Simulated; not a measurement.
# ZrCo3B2, PBE: a self-consistent calculation at fixed positions

Program: an electronic-structure code (development build), plane waves with its own PAW datasets. The cell matches entry 1510632 of the Crystallography Open Database, at 1.024 times its volume per atom.

## Input

Lengths are in Å, energies in eV and positions fractional. Keys for the starting density, mixing and convergence are left out.

```yaml
crystal:
  lattice:
    - [2.450833, 4.244965, 0.0]
    - [-2.450833, 4.244965, 0.0]
    - [0.0, 0.0, 3.067195]
  atoms:
    - { symbol: Zr, position: [0.0, 0.0, 0.0] }
    - { symbol: Co, position: [0.5, 0.5, 0.5] }
    - { symbol: Co, position: [0.5, 0.0, 0.5] }
    - { symbol: Co, position: [0.0, 0.5, 0.5] }
    - { symbol: B, position: [0.3333, 0.3334, 0.0] }
    - { symbol: B, position: [0.6666, 0.6667, 0.0] }
kpoints:
  mp_grid: { grid: [4, 4, 6], shift: [0.0, 0.0, 0.0] }
magnetization:
  spin_polarized: false
scf:
  occupations: { method: methfessel_paxton, width: 0.0133 }
  lower_state_search: "off"
hamiltonian:
  pseudopotentials: { kind: paw }
  xc: pbe
basis:
  ecutwfc: 420
```

## Result

- Free energy: -19877.5452 eV per cell, -3312.9242 eV per atom (its zero depends on the PAW datasets)
- Energy extrapolated to zero smearing: -19877.5452 eV per cell
- Valence electrons: 69
- k-points at the start of the run: 28
- Spin: not polarised

Electrons near each atom are the smooth valence density's integral over a sphere (radii in Å: Zr 1.40, Co 1.39, B 1.15). The spheres may overlap, only waves up to 11 Å⁻¹ are summed, and the values aren't ionic charges.

| Atom | Electrons |
|---|---|
| Zr 1 | 9.94 |
| Co 2 | 17.47 |
| Co 3 | 17.47 |
| Co 4 | 17.47 |
| B 5 | 3.07 |
| B 6 | 3.07 |

Long-wave Fourier components of the smooth valence density, as its integral over the cell times exp(-iG·r), in electrons:

| h k l | d, Å | Re | Im |
|---|---|---|---|
| 0 1 0 | 4.245 | -8.38 | 0.00 |
| 1 0 0 | 4.245 | -8.38 | 0.00 |
| 1 1 0 | 4.245 | -8.37 | 0.00 |
| 0 0 1 | 3.067 | -29.4 | 0.00 |
| 0 1 1 | 2.486 | 14.9 | 0.00 |
| 0 1 -1 | 2.486 | 14.9 | 0.00 |
| 1 0 1 | 2.486 | 14.9 | 0.00 |
| 1 0 -1 | 2.486 | 14.9 | 0.00 |
| 1 1 1 | 2.486 | 14.9 | 0.00 |
| 1 1 -1 | 2.486 | 14.9 | 0.00 |
| 1 -1 0 | 2.451 | -4.92 | 0.00 |
| 1 2 0 | 2.451 | -4.92 | 0.00 |
| 2 1 0 | 2.451 | -4.92 | 0.00 |
| 0 2 0 | 2.123 | 32.9 | 0.00 |

This state isn't known to be the ground state.
